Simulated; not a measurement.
# La2Cu4, r2SCAN: a self-consistent calculation at fixed positions

Program: an electronic-structure code (development build), plane waves with its own PAW datasets. The cell is a slab in vacuum. It was generated, and needn't be a real material.

## Input

Lengths are in Å, energies in eV and positions fractional. Keys for the starting density, mixing and convergence are left out.

```yaml
crystal:
  lattice:
    - [4.377366, 0.0, 0.0]
    - [2.217705, 3.778686, 0.0]
    - [0.0, 0.0, 15.739575]
  atoms:
    - { symbol: La, position: [0.99605, 0.016854, 0.051927] }
    - { symbol: La, position: [0.988801, 0.004447, 0.306778] }
    - { symbol: Cu, position: [0.311551, 0.327769, 0.178712] }
    - { symbol: Cu, position: [0.327983, 0.33046, 0.424858] }
    - { symbol: Cu, position: [0.653029, 0.677306, 0.177927] }
    - { symbol: Cu, position: [0.671454, 0.6487, 0.419912] }
kpoints:
  mp_grid: { grid: [5, 5, 1], shift: [0.5, 0.0, 0.0] }
magnetization:
  spin_polarized: false
scf:
  occupations: { method: fermi_dirac }
  lower_state_search: "off"
hamiltonian:
  pseudopotentials: { kind: paw }
  xc: r2scan
basis:
  ecutwfc: 500
```

## Result

- Free energy: -39052.8824 eV per cell, -6508.8137 eV per atom (its zero depends on the PAW datasets)
- Energy extrapolated to zero smearing: -39052.7881 eV per cell
- Valence electrons: 98
- k-points at the start of the run: 13
- Spin: not polarised

Electrons near each atom are the smooth valence density's integral over a sphere (radii in Å: La 1.40, Cu 1.40). The spheres may overlap, only waves up to 11 Å⁻¹ are summed, and the values aren't ionic charges.

| Atom | Electrons |
|---|---|
| La 1 | 8.13 |
| La 2 | 8.20 |
| Cu 3 | 18.53 |
| Cu 4 | 18.39 |
| Cu 5 | 18.53 |
| Cu 6 | 18.42 |

Long-wave Fourier components of the smooth valence density, as its integral over the cell times exp(-iG·r), in electrons:

| h k l | d, Å | Re | Im |
|---|---|---|---|
| 0 0 1 | 15.740 | -10.6 | -64.7 |
| 0 0 2 | 7.870 | -1.95 | 1.89 |
| 0 0 3 | 5.247 | -26.8 | -29.6 |
| 0 0 4 | 3.935 | -17.3 | 50.0 |
| 1 1 0 | 3.800 | -22.5 | -2.98 |
| 0 1 0 | 3.779 | -20.8 | -1.62 |
| 1 0 0 | 3.775 | -19.3 | -1.20 |
| 1 1 1 | 3.694 | 6.55 | 15.9 |
| 1 1 -1 | 3.694 | 11.2 | -17.0 |
| 0 1 1 | 3.674 | 11.5 | 15.1 |
| 0 1 -1 | 3.674 | 12.1 | -13.4 |
| 1 0 1 | 3.671 | 8.89 | 13.4 |
| 1 0 -1 | 3.671 | 10.5 | -14.3 |
| 1 1 2 | 3.422 | 2.01 | 2.01 |

This state isn't known to be the ground state.
